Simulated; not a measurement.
# Ca4Au4Pb2, r2SCAN: a self-consistent calculation at fixed positions

Program: an electronic-structure code (development build), plane waves with its own PAW datasets. The cell is strained, with displaced atoms. It was generated, and needn't be a real material.

## Input

Lengths are in Å, energies in eV and positions fractional. Keys for the starting density, mixing and convergence are left out.

```yaml
crystal:
  lattice:
    - [8.160958, -0.04815, 0.075143]
    - [-0.04815, 8.339897, 0.008506]
    - [0.035762, 0.004048, 3.861686]
  atoms:
    - { symbol: Ca, position: [0.160855, 0.688642, 0.579965] }
    - { symbol: Ca, position: [0.318785, 0.16671, 0.50916] }
    - { symbol: Ca, position: [0.800714, 0.329375, 0.583701] }
    - { symbol: Ca, position: [0.650496, 0.842063, 0.523188] }
    - { symbol: Au, position: [0.612897, 0.148915, 0.957944] }
    - { symbol: Au, position: [0.898461, 0.636441, 0.985008] }
    - { symbol: Au, position: [0.392215, 0.895674, 0.992944] }
    - { symbol: Au, position: [0.12343, 0.389958, 0.979117] }
    - { symbol: Pb, position: [0.995355, 0.011177, 0.984051] }
    - { symbol: Pb, position: [0.526246, 0.512513, 0.967252] }
kpoints:
  mp_grid: { grid: [3, 2, 5], shift: [0.5, 0.5, 0.0] }
magnetization:
  spin_polarized: false
scf:
  occupations: { method: fermi_dirac }
  lower_state_search: "off"
hamiltonian:
  pseudopotentials: { kind: paw }
  xc: r2scan
basis:
  ecutwfc: 500
```

## Result

- Free energy: -83788.5979 eV per cell, -8378.8598 eV per atom (its zero depends on the PAW datasets)
- Energy extrapolated to zero smearing: -83788.4975 eV per cell
- Valence electrons: 144
- k-points at the start of the run: 15
- Spin: not polarised

Electrons near each atom are the smooth valence density's integral over a sphere (radii in Å: Ca 1.40, Au 1.40, Pb 1.40). The spheres may overlap, only waves up to 11 Å⁻¹ are summed, and the values aren't ionic charges.

| Atom | Electrons |
|---|---|
| Ca 1 | 8.47 |
| Ca 2 | 8.41 |
| Ca 3 | 8.52 |
| Ca 4 | 8.42 |
| Au 5 | 17.95 |
| Au 6 | 17.90 |
| Au 7 | 17.93 |
| Au 8 | 17.85 |
| Pb 9 | 11.99 |
| Pb 10 | 12.01 |

Long-wave Fourier components of the smooth valence density, as its integral over the cell times exp(-iG·r), in electrons:

| h k l | d, Å | Re | Im |
|---|---|---|---|
| 0 1 0 | 8.339 | 1.05 | -1.09 |
| 1 0 0 | 8.159 | -1.64 | 1.08 |
| 1 -1 0 | 5.867 | -21.2 | -5.93 |
| 1 1 0 | 5.798 | -18.5 | 1.71 |
| 0 2 0 | 4.170 | 4.45 | -1.49 |
| 2 0 0 | 4.080 | 13.5 | -6.80 |
| 0 0 1 | 3.861 | 49.4 | 18.5 |
| 1 -2 0 | 3.731 | -15.8 | -1.31 |
| 1 2 0 | 3.696 | 15.8 | -8.09 |
| 2 -1 0 | 3.682 | 20.8 | 0.47 |
| 2 1 0 | 3.648 | -17.6 | 14.3 |
| 1 0 1 | 3.515 | -0.70 | 0.66 |
| 0 1 1 | 3.507 | -0.36 | -3.19 |
| 0 1 -1 | 3.501 | -4.48 | 1.84 |

This state isn't known to be the ground state.
